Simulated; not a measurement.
# Al6Ni4La2, a composed functional: a self-consistent calculation at fixed positions

Program: an electronic-structure code (development build), plane waves with its own PAW datasets. The cell is disordered. It was generated, and needn't be a real material.

## Input

Lengths are in Å, energies in eV and positions fractional. Keys for the starting density, mixing and convergence are left out.

```yaml
crystal:
  lattice:
    - [6.513268, 2.33774, -1.107187]
    - [0.051148, 5.303003, 0.305557]
    - [-0.453884, -0.557781, 6.760511]
  atoms:
    - { symbol: Al, position: [0.78552, 0.618405, 0.711414] }
    - { symbol: Al, position: [0.588506, 0.365167, 0.343968] }
    - { symbol: Al, position: [0.143917, 0.092757, 0.298945] }
    - { symbol: Al, position: [0.930416, 0.529973, 0.390689] }
    - { symbol: Ni, position: [0.420275, 0.985852, 0.691228] }
    - { symbol: Ni, position: [0.299454, 0.644536, 0.479917] }
    - { symbol: Ni, position: [0.306463, 0.447943, 0.811892] }
    - { symbol: Ni, position: [0.425144, 0.736938, 0.076159] }
    - { symbol: Al, position: [0.580402, 0.903361, 0.39959] }
    - { symbol: Al, position: [0.073214, 0.434011, 0.028782] }
    - { symbol: La, position: [0.971547, 0.035962, 0.651697] }
    - { symbol: La, position: [0.765694, 0.971304, 0.061734] }
kpoints:
  mp_grid: { grid: [3, 4, 3], shift: [0.5, 0.0, 0.0] }
magnetization:
  spin_polarized: false
scf:
  occupations: { method: fermi_dirac }
  lower_state_search: "off"
hamiltonian:
  pseudopotentials: { kind: paw }
  xc: { exchange: rpbe, correlation: lda }
basis:
  ecutwfc: 420
```

## Result

- Free energy: -39470.4973 eV per cell, -3289.2081 eV per atom (its zero depends on the PAW datasets)
- Energy extrapolated to zero smearing: -39470.3492 eV per cell
- Valence electrons: 112
- k-points at the start of the run: 19
- Spin: not polarised

Electrons near each atom are the smooth valence density's integral over a sphere (radii in Å: Al 1.40, Ni 1.38, La 1.40). The spheres may overlap, only waves up to 11 Å⁻¹ are summed, and the values aren't ionic charges.

| Atom | Electrons |
|---|---|
| Al 1 | 2.35 |
| Al 2 | 2.25 |
| Al 3 | 2.26 |
| Al 4 | 2.31 |
| Ni 5 | 17.53 |
| Ni 6 | 17.55 |
| Ni 7 | 17.43 |
| Ni 8 | 17.42 |
| Al 9 | 2.44 |
| Al 10 | 2.17 |
| La 11 | 8.42 |
| La 12 | 8.41 |

Long-wave Fourier components of the smooth valence density, as its integral over the cell times exp(-iG·r), in electrons:

| h k l | d, Å | Re | Im |
|---|---|---|---|
| 0 0 1 | 6.576 | -2.22 | 20.4 |
| 1 0 0 | 6.394 | -29.5 | -34.9 |
| 1 0 -1 | 5.302 | -23.2 | 14.7 |
| 0 1 0 | 5.000 | 1.11 | 24.4 |
| 1 1 0 | 4.801 | 12.5 | 3.12 |
| 1 1 -1 | 4.143 | 3.25 | 11.0 |
| 0 1 1 | 4.104 | 10.2 | 4.61 |
| 1 0 1 | 4.096 | 9.40 | 2.80 |
| 0 1 -1 | 3.866 | -12.9 | -3.83 |
| 1 1 1 | 3.658 | -15.1 | -14.3 |
| 1 -1 0 | 3.419 | -12.1 | 36.6 |
| 0 0 2 | 3.288 | 2.63 | -13.5 |
| 1 -1 -1 | 3.281 | 6.99 | 7.40 |
| 1 0 -2 | 3.280 | -6.06 | -8.80 |

This state isn't known to be the ground state.
